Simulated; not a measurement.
# Nb4Pt4Si4, r2SCAN: a self-consistent calculation at fixed positions

Program: an electronic-structure code (development build), plane waves with its own PAW datasets. The cell is strained, with displaced atoms. It was generated, and needn't be a real material.

## Input

Lengths are in Å, energies in eV and positions fractional. Keys for the starting density, mixing and convergence are left out.

```yaml
crystal:
  lattice:
    - [6.577957, 0.026599, -0.01166]
    - [0.015836, 3.841523, -0.025584]
    - [-0.013379, -0.049304, 7.625175]
  atoms:
    - { symbol: Nb, position: [0.020886, 0.269736, 0.158257] }
    - { symbol: Nb, position: [0.510917, 0.76958, 0.661813] }
    - { symbol: Nb, position: [0.5333, 0.337233, 0.324836] }
    - { symbol: Nb, position: [0.943265, 0.751302, 0.81532] }
    - { symbol: Pt, position: [0.165735, 0.24568, 0.576332] }
    - { symbol: Pt, position: [0.333508, 0.721769, 0.048855] }
    - { symbol: Pt, position: [0.672498, 0.255105, 0.898787] }
    - { symbol: Pt, position: [0.845958, 0.759265, 0.448271] }
    - { symbol: Si, position: [0.800382, 0.241755, 0.648303] }
    - { symbol: Si, position: [0.695864, 0.74531, 0.116256] }
    - { symbol: Si, position: [0.261294, 0.220041, 0.858589] }
    - { symbol: Si, position: [0.231644, 0.779571, 0.340268] }
kpoints:
  mp_grid: { grid: [3, 5, 3], shift: [0.5, 0.5, 0.5] }
magnetization:
  spin_polarized: false
scf:
  occupations: { method: gaussian, width: 0.0275 }
  lower_state_search: "off"
hamiltonian:
  pseudopotentials: { kind: paw }
  xc: r2scan
basis:
  ecutwfc: 500
```

## Result

- Free energy: -70964.7869 eV per cell, -5913.7322 eV per atom (its zero depends on the PAW datasets)
- Energy extrapolated to zero smearing: -70964.7854 eV per cell
- Valence electrons: 140
- k-points at the start of the run: 23
- Spin: not polarised

Electrons near each atom are the smooth valence density's integral over a sphere (radii in Å: Nb 1.40, Pt 1.40, Si 1.40). The spheres may overlap, only waves up to 11 Å⁻¹ are summed, and the values aren't ionic charges.

| Atom | Electrons |
|---|---|
| Nb 1 | 11.15 |
| Nb 2 | 11.25 |
| Nb 3 | 11.25 |
| Nb 4 | 11.48 |
| Pt 5 | 17.26 |
| Pt 6 | 17.36 |
| Pt 7 | 17.55 |
| Pt 8 | 17.22 |
| Si 9 | 4.69 |
| Si 10 | 3.76 |
| Si 11 | 3.95 |
| Si 12 | 3.74 |

Long-wave Fourier components of the smooth valence density, as its integral over the cell times exp(-iG·r), in electrons:

| h k l | d, Å | Re | Im |
|---|---|---|---|
| 0 0 1 | 7.625 | -0.92 | 7.86 |
| 1 0 0 | 6.578 | 1.22 | 4.90 |
| 1 0 -1 | 4.989 | -4.29 | -2.71 |
| 1 0 1 | 4.972 | -15.1 | -2.20 |
| 0 1 0 | 3.841 | -5.33 | 1.08 |
| 0 0 2 | 3.812 | 12.9 | -0.27 |
| 0 1 -1 | 3.449 | -1.56 | -6.78 |
| 0 1 1 | 3.413 | -3.50 | 4.85 |
| 1 1 0 | 3.329 | 1.73 | -1.11 |
| 1 -1 0 | 3.305 | 6.15 | 2.42 |
| 1 0 -2 | 3.303 | 30.5 | -1.89 |
| 1 0 2 | 3.293 | -26.7 | -8.87 |
| 2 0 0 | 3.289 | -0.53 | -0.03 |
| 1 1 -1 | 3.066 | 29.0 | 4.28 |

This state isn't known to be the ground state.
